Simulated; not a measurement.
# Mo2O6Ba2, r2SCAN: a self-consistent calculation at fixed positions

Program: an electronic-structure code (development build), plane waves with its own PAW datasets. The cell is a known structure type with other elements put in, at an estimated volume. It was generated, and needn't be a real material.

## Input

Lengths are in Å, energies in eV and positions fractional. Keys for the starting density, mixing and convergence are left out.

```yaml
crystal:
  lattice:
    - [3.97337881, 0.0, 0.0]
    - [0.0, 3.97337881, 0.0]
    - [0.0, 0.0, 7.94675762]
  atoms:
    - { symbol: Mo, position: [0.0, 0.0, 0.0], spin: 2.0 }
    - { symbol: Mo, position: [0.0, 0.0, 0.5], spin: -2.0 }
    - { symbol: O, position: [0.5, 0.0, 0.0] }
    - { symbol: O, position: [0.5, 0.0, 0.5] }
    - { symbol: O, position: [0.0, 0.5, 0.0] }
    - { symbol: O, position: [0.0, 0.5, 0.5] }
    - { symbol: O, position: [0.0, 0.0, 0.25] }
    - { symbol: O, position: [0.0, 0.0, 0.75] }
    - { symbol: Ba, position: [0.5, 0.5, 0.25] }
    - { symbol: Ba, position: [0.5, 0.5, 0.75] }
kpoints:
  mp_grid: { grid: [5, 5, 3], shift: [0.0, 0.0, 0.0] }
magnetization:
  spin_polarized: true
scf:
  occupations: { method: fermi_dirac, width: 0.0172 }
  lower_state_search: "off"
hamiltonian:
  pseudopotentials: { kind: paw }
  xc: r2scan
basis:
  ecutwfc: 500
```

## Result

- Free energy: -25286.1264 eV per cell, -2528.6126 eV per atom (its zero depends on the PAW datasets)
- Energy extrapolated to zero smearing: -25286.1249 eV per cell
- Valence electrons: 84
- k-points at the start of the run: 12
- Spin: collinear
- Total spin moment of the cell: about 0.2 μB

Electrons near each atom are the smooth valence density's integral over a sphere (radii in Å: Mo 1.40, O 0.95, Ba 1.40). The spheres may overlap, only waves up to 11 Å⁻¹ are summed, and the values aren't ionic charges. The spin moments are the program's own, from other spheres that don't overlap.

| Atom | Electrons | Spin moment, μB |
|---|---|---|
| Mo 1 | 13.42 | 0.27 |
| Mo 2 | 13.42 | -0.19 |
| O 3 | 5.81 | -0.01 |
| O 4 | 5.81 | 0.00 |
| O 5 | 5.81 | -0.01 |
| O 6 | 5.81 | 0.00 |
| O 7 | 5.81 | 0.02 |
| O 8 | 5.81 | 0.02 |
| Ba 9 | 7.46 | 0.00 |
| Ba 10 | 7.46 | 0.00 |

Long-wave Fourier components of the smooth valence density, as its integral over the cell times exp(-iG·r), in electrons:

| h k l | d, Å | Re | Im |
|---|---|---|---|
| 0 0 2 | 3.973 | 19.0 | 0.00 |
| 0 1 0 | 3.973 | 19.0 | 0.00 |
| 1 0 0 | 3.973 | 19.0 | 0.00 |
| 0 1 2 | 2.810 | 11.5 | 0.00 |
| 0 1 -2 | 2.810 | 11.5 | 0.00 |
| 1 0 2 | 2.810 | 11.5 | 0.00 |
| 1 0 -2 | 2.810 | 11.5 | 0.00 |
| 1 1 0 | 2.810 | 11.5 | 0.00 |
| 1 -1 0 | 2.810 | 11.5 | 0.00 |
| 1 1 2 | 2.294 | -14.2 | 0.00 |
| 1 1 -2 | 2.294 | -14.2 | 0.00 |
| 1 -1 2 | 2.294 | -14.2 | 0.00 |
| 1 -1 -2 | 2.294 | -14.2 | 0.00 |
| 0 0 4 | 1.987 | 28.5 | 0.00 |

This state isn't known to be the ground state.
